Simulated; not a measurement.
# Cu5Ce, PBE +U: a self-consistent calculation at fixed positions

Program: an electronic-structure code (development build), plane waves with its own PAW datasets. The cell is strained, with displaced atoms. It was generated, and needn't be a real material.

## Input

Lengths are in Å, energies in eV and positions fractional. Keys for the starting density, mixing and convergence are left out.

```yaml
crystal:
  lattice:
    - [2.558142, 4.425388, -0.0186]
    - [-2.528923, 4.408519, 0.027494]
    - [-0.036782, 0.004098, 4.128207]
  atoms:
    - { symbol: Cu, position: [0.328999, 0.337051, 0.045217], spin: 1.0 }
    - { symbol: Cu, position: [0.687728, 0.642604, 0.004331], spin: -1.0 }
    - { symbol: Cu, position: [0.490884, 0.481974, 0.501583], spin: 1.0 }
    - { symbol: Cu, position: [0.482214, 0.005687, 0.465306], spin: -1.0 }
    - { symbol: Cu, position: [0.987338, 0.526216, 0.500972], spin: 1.0 }
    - { symbol: Ce, position: [0.018487, 0.015967, 0.986211], spin: -1.0 }
kpoints:
  mp_grid: { grid: [4, 4, 4], shift: [0.0, 0.5, 0.0] }
magnetization:
  spin_polarized: true
scf:
  occupations: { method: fermi_dirac }
hamiltonian:
  pseudopotentials: { kind: paw }
  xc: pbe
  hubbard:
    projectors: all-electron-ortho-atomic
    sites: [{ species: Cu, l: d, u: 3.08, j: 0.45 }]
basis:
  ecutwfc: 420
```

## Result

- Free energy: -39700.3222 eV per cell, -6616.7204 eV per atom (its zero depends on the PAW datasets)
- Energy extrapolated to zero smearing: -39700.1831 eV per cell
- Valence electrons: 107
- k-points at the start of the run: 32
- Spin: collinear
- Total spin moment of the cell: about -1.1 μB

Electrons near each atom are the smooth valence density's integral over a sphere (radii in Å: Cu 1.40, Ce 1.40). The spheres may overlap, only waves up to 11 Å⁻¹ are summed, and the values aren't ionic charges. The spin moments are the program's own, from other spheres that don't overlap.

| Atom | Electrons | Spin moment, μB |
|---|---|---|
| Cu 1 | 18.84 | -0.01 |
| Cu 2 | 18.75 | -0.01 |
| Cu 3 | 18.76 | -0.01 |
| Cu 4 | 18.78 | -0.01 |
| Cu 5 | 18.77 | -0.01 |
| Ce 6 | 9.33 | -0.82 |

Long-wave Fourier components of the smooth valence density, as the integral over the cell of the density times exp(-iG·r), in electrons:

| h k l | d, Å | Re | Im |
|---|---|---|---|
| 1 0 0 | 4.421 | -23.5 | -1.60 |
| 1 1 0 | 4.417 | -26.0 | 1.19 |
| 0 1 0 | 4.395 | -28.1 | -1.71 |
| 0 0 1 | 4.128 | -9.68 | -7.73 |
| 1 0 -1 | 3.039 | 10.1 | -3.70 |
| 0 1 1 | 3.034 | -0.42 | -1.91 |
| 1 1 1 | 3.019 | 7.76 | 1.56 |
| 1 1 -1 | 3.013 | 1.72 | -10.2 |
| 1 0 1 | 2.995 | 2.92 | 7.49 |
| 0 1 -1 | 2.984 | 6.01 | -0.63 |
| 2 1 0 | 2.556 | 16.5 | -2.62 |
| 1 -1 0 | 2.543 | 16.6 | -9.09 |
| 1 2 0 | 2.541 | 16.4 | -6.58 |
| 2 0 0 | 2.210 | 23.0 | 7.15 |

This state isn't known to be the ground state. An open f shell has many self-consistent states, and a run often ends in a higher one.
